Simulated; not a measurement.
# Se2Ti2, a composed functional: a self-consistent calculation at fixed positions

Program: an electronic-structure code (development build), plane waves with its own PAW datasets. The cell is strained, with displaced atoms. It was generated, and needn't be a real material.

## Input

Lengths are in Å, energies in eV and positions fractional. Keys for the starting density, mixing and convergence are left out.

```yaml
crystal:
  lattice:
    - [1.720751, 3.107622, -0.003094]
    - [-1.8355, 3.173872, 0.024428]
    - [-0.046153, 0.020655, 6.250487]
  atoms:
    - { symbol: Se, position: [0.002548, 0.007877, 0.013313] }
    - { symbol: Se, position: [0.985461, 0.984642, 0.500373] }
    - { symbol: Ti, position: [0.341559, 0.32743, 0.247957] }
    - { symbol: Ti, position: [0.658374, 0.655634, 0.741201] }
kpoints:
  mp_grid: { grid: [6, 6, 3], shift: [0.0, 0.5, 0.0] }
magnetization:
  spin_polarized: false
scf:
  occupations: { method: fermi_dirac }
  lower_state_search: "off"
hamiltonian:
  pseudopotentials: { kind: paw }
  xc: { exchange: { rpbe: 0.63, slater: 0.37 }, correlation: lda }
basis:
  ecutwfc: 420
```

## Result

- Free energy: -15930.4715 eV per cell, -3982.6179 eV per atom (its zero depends on the PAW datasets)
- Energy extrapolated to zero smearing: -15930.4041 eV per cell
- Valence electrons: 56
- k-points at the start of the run: 54
- Spin: not polarised

Electrons near each atom are the smooth valence density's integral over a sphere (radii in Å: Se 1.40, Ti 1.40). The spheres may overlap, only waves up to 11 Å⁻¹ are summed, and the values aren't ionic charges.

| Atom | Electrons |
|---|---|
| Se 1 | 15.41 |
| Se 2 | 15.45 |
| Ti 3 | 11.08 |
| Ti 4 | 10.97 |

Long-wave Fourier components of the smooth valence density, as its integral over the cell times exp(-iG·r), in electrons:

| h k l | d, Å | Re | Im |
|---|---|---|---|
| 0 0 1 | 6.250 | -0.49 | -1.19 |
| 0 1 0 | 3.143 | 14.7 | 0.09 |
| 1 1 0 | 3.139 | 15.6 | 1.03 |
| 0 0 2 | 3.125 | 7.10 | -3.00 |
| 1 0 0 | 3.045 | 13.9 | 0.82 |
| 0 1 1 | 2.826 | -11.8 | -3.45 |
| 1 1 1 | 2.812 | 12.6 | -2.39 |
| 1 1 -1 | 2.798 | -12.1 | -2.03 |
| 0 1 -1 | 2.790 | 12.0 | -0.48 |
| 1 0 -1 | 2.748 | 11.5 | -0.70 |
| 1 0 1 | 2.727 | -11.1 | -2.33 |
| 0 1 2 | 2.234 | 23.2 | -0.36 |
| 1 1 2 | 2.222 | 21.3 | 0.16 |
| 1 1 -2 | 2.208 | 22.2 | 2.40 |

This state isn't known to be the ground state.
